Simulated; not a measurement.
# Sr2Se2O6B, PBE: a self-consistent calculation at fixed positions

Program: an electronic-structure code (development build), plane waves with its own PAW datasets. The cell is a crystal's, with a point defect. It was generated, and needn't be a real material.

## Input

Lengths are in Å, energies in eV and positions fractional. Keys for the starting density, mixing and convergence are left out.

```yaml
crystal:
  lattice:
    - [6.600868, 0.006951, 0.008396]
    - [0.005792, 5.467475, 0.049959]
    - [-1.334433, 0.037377, 4.286415]
  atoms:
    - { symbol: Sr, position: [0.694402, 0.268644, 0.361135] }
    - { symbol: Sr, position: [0.302289, 0.773578, 0.604745] }
    - { symbol: Se, position: [0.140831, 0.259882, 0.016742] }
    - { symbol: Se, position: [0.84545, 0.71997, 0.973827] }
    - { symbol: O, position: [0.108472, 0.280862, 0.647433] }
    - { symbol: O, position: [0.868504, 0.720548, 0.32611] }
    - { symbol: O, position: [0.339882, 0.471529, 0.167373] }
    - { symbol: O, position: [0.678487, 0.958539, 0.865702] }
    - { symbol: O, position: [0.692459, 0.501344, 0.847942] }
    - { symbol: O, position: [0.304812, 0.022776, 0.168498] }
    - { symbol: B, position: [0.624046, 0.742283, 0.183144] }
kpoints:
  mp_grid: { grid: [3, 4, 4], shift: [0.0, 0.5, 0.0] }
magnetization:
  spin_polarized: true
scf:
  occupations: { method: fermi_dirac }
hamiltonian:
  pseudopotentials: { kind: paw }
  xc: pbe
basis:
  ecutwfc: 420
```

## Result

- Free energy: -21580.6862 eV per cell, -1961.8806 eV per atom (its zero depends on the PAW datasets)
- Energy extrapolated to zero smearing: -21580.6521 eV per cell
- Valence electrons: 91
- k-points at the start of the run: 24
- Spin: collinear
- Total spin moment of the cell: about -0.8 μB

Electrons near each atom are the smooth valence density's integral over a sphere (radii in Å: Sr 1.40, Se 1.40, O 0.95, B 1.15). The spheres may overlap, only waves up to 11 Å⁻¹ are summed, and the values aren't ionic charges. The spin moments are the program's own, from other spheres that don't overlap.

| Atom | Electrons | Spin moment, μB |
|---|---|---|
| Sr 1 | 8.09 | -0.03 |
| Sr 2 | 8.04 | -0.01 |
| Se 3 | 17.23 | 0.00 |
| Se 4 | 18.51 | -0.01 |
| O 5 | 5.85 | -0.01 |
| O 6 | 6.09 | -0.01 |
| O 7 | 5.74 | -0.01 |
| O 8 | 5.81 | -0.04 |
| O 9 | 5.96 | -0.06 |
| O 10 | 5.80 | 0.00 |
| B 11 | 3.15 | -0.15 |

Long-wave Fourier components of the smooth valence density, as its integral over the cell times exp(-iG·r), in electrons:

| h k l | d, Å | Re | Im |
|---|---|---|---|
| 1 0 0 | 6.305 | 8.64 | 3.12 |
| 0 1 0 | 5.467 | -5.62 | 1.70 |
| 0 0 1 | 4.288 | 23.0 | -3.61 |
| 1 0 -1 | 4.165 | 11.6 | 0.41 |
| 1 1 0 | 4.146 | -21.5 | -6.72 |
| 1 -1 0 | 4.115 | 16.3 | -1.05 |
| 0 1 1 | 3.404 | -5.15 | 0.68 |
| 0 1 -1 | 3.344 | 1.32 | 0.16 |
| 1 -1 -1 | 3.334 | 29.2 | 2.16 |
| 1 1 -1 | 3.293 | -29.1 | 0.00 |
| 2 0 0 | 3.152 | -24.7 | -1.65 |
| 1 0 1 | 3.139 | 3.49 | 5.46 |
| 2 0 -1 | 2.999 | -17.7 | -2.23 |
| 1 1 1 | 2.743 | -15.5 | -1.57 |

This state isn't known to be the ground state.
